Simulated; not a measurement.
# Ga8Ni2Ho2, r2SCAN +U: a self-consistent calculation at fixed positions

Program: an electronic-structure code (development build), plane waves with its own PAW datasets. The cell matches entry 1523100 of the Crystallography Open Database, at 1.001 times its volume per atom.

## Input

Lengths are in Å, energies in eV and positions fractional. Keys for the starting density, mixing and convergence are left out.

```yaml
crystal:
  lattice:
    - [4.054121, 0.0, 0.0]
    - [2.02706, -7.582096, 0.0]
    - [0.0, 0.0, -6.54681]
  atoms:
    - { symbol: Ga, position: [0.5, 0.0, 0.0] }
    - { symbol: Ga, position: [0.5, 0.0, 0.5] }
    - { symbol: Ga, position: [0.316, 0.368, 0.949] }
    - { symbol: Ga, position: [0.684, 0.632, 0.449] }
    - { symbol: Ga, position: [0.684, 0.632, 0.051] }
    - { symbol: Ga, position: [0.316, 0.368, 0.551] }
    - { symbol: Ni, position: [0.774, 0.452, 0.75] }
    - { symbol: Ni, position: [0.226, 0.548, 0.25] }
    - { symbol: Ho, position: [0.119, 0.762, 0.75] }
    - { symbol: Ho, position: [0.881, 0.238, 0.25] }
    - { symbol: Ga, position: [0.927, 0.146, 0.75] }
    - { symbol: Ga, position: [0.073, 0.854, 0.25] }
kpoints:
  mp_grid: { grid: [5, 3, 3], shift: [0.5, 0.5, 0.0] }
magnetization:
  spin_polarized: false
scf:
  occupations: { method: methfessel_paxton, width: 0.0237 }
hamiltonian:
  pseudopotentials: { kind: paw }
  xc: r2scan
  hubbard:
    projectors: all-electron-ortho-atomic
    sites:
      - { species: Ho, l: f, u_eff: 3.98 }
      - { species: Ni, l: d, u_eff: 5.08 }
basis:
  ecutwfc: 500
```

## Result

- Free energy: -64667.7759 eV per cell, -5388.9813 eV per atom (its zero depends on the PAW datasets)
- Energy extrapolated to zero smearing: -64667.7758 eV per cell
- Valence electrons: 182
- k-points at the start of the run: 23 (the crystal's symmetry wasn't imposed)
- Spin: not polarised

Electrons near each atom are the smooth valence density's integral over a sphere (radii in Å: Ga 1.40, Ni 1.38, Ho 1.40). The spheres may overlap, only waves up to 11 Å⁻¹ are summed, and the values aren't ionic charges.

| Atom | Electrons |
|---|---|
| Ga 1 | 11.93 |
| Ga 2 | 11.93 |
| Ga 3 | 12.22 |
| Ga 4 | 12.22 |
| Ga 5 | 12.22 |
| Ga 6 | 12.22 |
| Ni 7 | 18.10 |
| Ni 8 | 18.10 |
| Ho 9 | 18.94 |
| Ho 10 | 18.94 |
| Ga 11 | 12.06 |
| Ga 12 | 12.06 |

Eigenvalues of the Hubbard occupation matrices (for one spin):

- Ni 7 3d: 0.88 0.89 0.90 0.93 0.93
- Ni 8 3d: 0.88 0.89 0.90 0.93 0.93
- Ho 9 4f: 0.01 0.20 1.00 1.00 1.00 1.00 1.00
- Ho 10 4f: 0.01 0.20 1.00 1.00 1.00 1.00 1.00

Long-wave Fourier components of the smooth valence density, as its integral over the cell times exp(-iG·r), in electrons:

| h k l | d, Å | Re | Im |
|---|---|---|---|
| 0 1 0 | 7.582 | -23.7 | 0.00 |
| 0 1 1 | 4.955 | 3.03 | 0.00 |
| 0 1 -1 | 4.955 | -3.03 | 0.00 |
| 1 0 0 | 3.917 | 8.91 | 0.00 |
| 1 1 0 | 3.917 | 8.91 | 0.00 |
| 0 2 0 | 3.791 | 5.77 | 0.00 |
| 1 0 1 | 3.361 | -6.43 | 0.00 |
| 1 0 -1 | 3.361 | 6.43 | 0.00 |
| 1 1 1 | 3.361 | 6.43 | 0.00 |
| 1 1 -1 | 3.361 | -6.43 | 0.00 |
| 0 2 1 | 3.281 | -14.1 | 0.00 |
| 0 2 -1 | 3.281 | 14.1 | 0.00 |
| 0 0 2 | 3.273 | -26.7 | 0.00 |
| 1 -1 0 | 3.163 | -9.21 | 0.00 |

This state isn't known to be the ground state.
